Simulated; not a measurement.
# Pd5Ca, r2SCAN: a self-consistent calculation at fixed positions

Program: an electronic-structure code (development build), plane waves with its own PAW datasets. The cell is disordered. It was generated, and needn't be a real material.

## Input

Lengths are in Å, energies in eV and positions fractional. Keys for the starting density, mixing and convergence are left out.

```yaml
crystal:
  lattice:
    - [5.292441, -0.841588, 3.066882]
    - [0.734316, 3.787979, 0.055971]
    - [-0.801315, -0.45163, 4.267337]
  atoms:
    - { symbol: Pd, position: [0.422026, 0.157714, 0.425605] }
    - { symbol: Ca, position: [0.73899, 0.625008, 0.308564] }
    - { symbol: Pd, position: [0.028506, 0.868187, 0.783695] }
    - { symbol: Pd, position: [0.066059, 0.155883, 0.297651] }
    - { symbol: Pd, position: [0.349223, 0.645311, 0.029029] }
    - { symbol: Pd, position: [0.657825, 0.160394, 0.799514] }
kpoints:
  mp_grid: { grid: [3, 5, 5], shift: [0.0, 0.5, 0.5] }
magnetization:
  spin_polarized: false
scf:
  occupations: { method: fermi_dirac, width: 0.0504 }
  lower_state_search: "off"
hamiltonian:
  pseudopotentials: { kind: paw }
  xc: r2scan
basis:
  ecutwfc: 500
```

## Result

- Free energy: -36749.9384 eV per cell, -6124.9897 eV per atom (its zero depends on the PAW datasets)
- Energy extrapolated to zero smearing: -36749.9141 eV per cell
- Valence electrons: 100
- k-points at the start of the run: 38
- Spin: not polarised

Electrons near each atom are the smooth valence density's integral over a sphere (radii in Å: Pd 1.40, Ca 1.40). The spheres may overlap, only waves up to 11 Å⁻¹ are summed, and the values aren't ionic charges.

| Atom | Electrons |
|---|---|
| Pd 1 | 17.56 |
| Ca 2 | 8.83 |
| Pd 3 | 17.49 |
| Pd 4 | 17.66 |
| Pd 5 | 17.48 |
| Pd 6 | 17.61 |

Long-wave Fourier components of the smooth valence density, as its integral over the cell times exp(-iG·r), in electrons:

| h k l | d, Å | Re | Im |
|---|---|---|---|
| 1 0 0 | 5.781 | -2.41 | -8.07 |
| 0 0 1 | 4.059 | 1.88 | -1.69 |
| 1 0 1 | 4.055 | -12.7 | -1.63 |
| 0 1 0 | 3.816 | 18.5 | -8.67 |
| 1 1 0 | 3.316 | 15.0 | 8.52 |
| 1 -1 0 | 3.069 | 4.35 | -8.00 |
| 0 1 -1 | 3.004 | -2.37 | 8.49 |
| 1 -1 1 | 2.904 | 0.14 | 1.40 |
| 2 0 0 | 2.890 | 11.1 | -3.29 |
| 1 0 -1 | 2.882 | 10.4 | -3.61 |
| 2 0 1 | 2.877 | 2.60 | 2.44 |
| 1 1 1 | 2.669 | -4.08 | 20.5 |
| 0 1 1 | 2.600 | -14.9 | 24.3 |
| 1 1 -1 | 2.478 | 45.2 | -10.6 |

This state isn't known to be the ground state.
